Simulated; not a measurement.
# O3CuSr, HSE06: a self-consistent calculation at fixed positions

Program: an electronic-structure code (development build), plane waves with its own PAW datasets. The cell is a known structure type with other elements put in, at an estimated volume. It was generated, and needn't be a real material.

## Input

Lengths are in Å, energies in eV and positions fractional. Keys for the starting density, mixing and convergence are left out.

```yaml
crystal:
  lattice:
    - [3.75831804, 0.0, 0.0]
    - [0.0, 3.75831804, 0.0]
    - [0.0, 0.0, 3.75831804]
  atoms:
    - { symbol: O, position: [0.5, 0.0, 0.0], spin: 0.0 }
    - { symbol: O, position: [0.0, 0.5, 0.0], spin: 0.0 }
    - { symbol: O, position: [0.0, 0.0, 0.5], spin: 0.0 }
    - { symbol: Cu, position: [0.0, 0.0, 0.0], spin: 1.0 }
    - { symbol: Sr, position: [0.5, 0.5, 0.5], spin: 0.0 }
kpoints:
  mp_grid: { grid: [2, 2, 2], shift: [0, 0, 0] }
magnetization:
  spin_polarized: true
scf:
  occupations: { method: cold, width: 0.0315 }
hamiltonian:
  pseudopotentials: { kind: paw }
  xc: hse06
basis:
  ecutwfc: 420
```

## Result

The hybrid ran on the mesh above. Its free energy and density were then corrected to a 5×5×5 mesh, by adding the change that a PBE run showed between the two meshes.

- Free energy: -11870.2859 eV per cell, -2374.0572 eV per atom (its zero depends on the PAW datasets)
- Valence electrons: 47
- Spin: collinear
- Total spin moment of the cell: about -0.7 μB

Electrons near each atom are the smooth valence density's integral over a sphere (radii in Å: O 0.95, Cu 1.40, Sr 1.40). The spheres may overlap, only waves up to 11 Å⁻¹ are summed, and the values aren't ionic charges. The spin moments are the program's own, from other spheres that don't overlap.

| Atom | Electrons | Spin moment, μB |
|---|---|---|
| O 1 | 5.64 | -0.35 |
| O 2 | 5.64 | -0.35 |
| O 3 | 5.64 | -0.35 |
| Cu 4 | 20.22 | 0.05 |
| Sr 5 | 8.11 | 0.01 |

Long-wave Fourier components of the smooth valence density, as its integral over the cell times exp(-iG·r), in electrons:

| h k l | d, Å | Re | Im |
|---|---|---|---|
| 0 0 1 | 3.758 | 14.7 | 0.00 |
| 0 1 0 | 3.758 | 14.7 | 0.00 |
| 1 0 0 | 3.758 | 14.7 | 0.00 |
| 0 1 1 | 2.658 | 13.4 | 0.00 |
| 0 1 -1 | 2.658 | 13.4 | 0.00 |
| 1 0 1 | 2.658 | 13.4 | 0.00 |
| 1 0 -1 | 2.658 | 13.4 | 0.00 |
| 1 1 0 | 2.658 | 13.4 | 0.00 |
| 1 -1 0 | 2.658 | 13.4 | 0.00 |
| 1 1 1 | 2.170 | -0.73 | 0.00 |
| 1 1 -1 | 2.170 | -0.77 | 0.00 |
| 1 -1 1 | 2.170 | -0.78 | 0.00 |
| 1 -1 -1 | 2.170 | -0.78 | 0.00 |
| 0 0 2 | 1.879 | 20.9 | 0.00 |

This state isn't known to be the ground state.
